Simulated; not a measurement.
# Ir3Si2Gd, a composed functional: a self-consistent calculation at fixed positions

Program: an electronic-structure code (development build), plane waves with its own PAW datasets. The cell is a known structure type with other elements put in, then strained and with its atoms displaced. It was generated, and needn't be a real material.

## Input

Lengths are in Å, energies in eV and positions fractional. Keys for the starting density, mixing and convergence are left out.

```yaml
crystal:
  lattice:
    - [2.991414, 5.018607, -0.013572]
    - [-2.947337, 4.99316, 0.163283]
    - [-0.098231, 0.048009, 3.267953]
  atoms:
    - { symbol: Ir, position: [0.50185, 0.517493, 0.48707], spin: 1.0 }
    - { symbol: Ir, position: [0.514551, 0.9738, 0.461528], spin: 1.0 }
    - { symbol: Ir, position: [0.999791, 0.471644, 0.480646], spin: 1.0 }
    - { symbol: Si, position: [0.331805, 0.33721, 0.020822] }
    - { symbol: Si, position: [0.693565, 0.637232, 0.002721] }
    - { symbol: Gd, position: [0.05976, 0.927165, 0.953905], spin: 7.0 }
kpoints:
  mp_grid: { grid: [2, 2, 3], shift: [0, 0, 0] }
magnetization:
  spin_polarized: true
scf:
  occupations: { method: fermi_dirac }
hamiltonian:
  pseudopotentials: { kind: paw }
  xc:
    exchange: pbe
    correlation: pbe
    exx: { coeff: 0.15, omega: 0.216 }
basis:
  ecutwfc: 420
```

## Result

The hybrid ran on the mesh above. Its free energy and density were then corrected to a 4×4×6 mesh, by adding the change that a PBE run showed between the two meshes.

- Free energy: -46418.4191 eV per cell, -7736.4032 eV per atom (its zero depends on the PAW datasets)
- Valence electrons: 77
- k-points at the start of the run: 8
- Spin: collinear
- Total spin moment of the cell: about 7.3 μB

Electrons near each atom are the smooth valence density's integral over a sphere (radii in Å: Ir 1.40, Si 1.40, Gd 1.40). The spheres may overlap, only waves up to 11 Å⁻¹ are summed, and the values aren't ionic charges. The spin moments are the program's own, from other spheres that don't overlap.

| Atom | Electrons | Spin moment, μB |
|---|---|---|
| Ir 1 | 16.50 | 0.00 |
| Ir 2 | 16.29 | 0.00 |
| Ir 3 | 16.47 | 0.01 |
| Si 4 | 4.33 | 0.00 |
| Si 5 | 4.95 | 0.00 |
| Gd 6 | 15.70 | 7.17 |

Long-wave Fourier components of the smooth valence density, as its integral over the cell times exp(-iG·r), in electrons:

| h k l | d, Å | Re | Im |
|---|---|---|---|
| 1 0 0 | 5.125 | -2.74 | -3.66 |
| 0 1 0 | 5.080 | -3.98 | 7.49 |
| 1 1 0 | 5.004 | -1.96 | -4.05 |
| 0 0 1 | 3.263 | -18.6 | -1.90 |
| 1 -1 0 | 2.965 | -0.71 | -2.74 |
| 2 1 0 | 2.920 | 2.00 | -3.75 |
| 1 2 0 | 2.895 | 0.72 | 8.65 |
| 0 1 1 | 2.832 | 15.8 | 5.50 |
| 1 0 -1 | 2.799 | 15.7 | -8.80 |
| 1 1 1 | 2.771 | 16.5 | 9.54 |
| 1 0 1 | 2.708 | 17.5 | 0.22 |
| 1 1 -1 | 2.696 | 17.2 | -1.25 |
| 0 1 -1 | 2.666 | 16.9 | 0.90 |
| 2 0 0 | 2.562 | 30.6 | -7.68 |

This state isn't known to be the ground state.
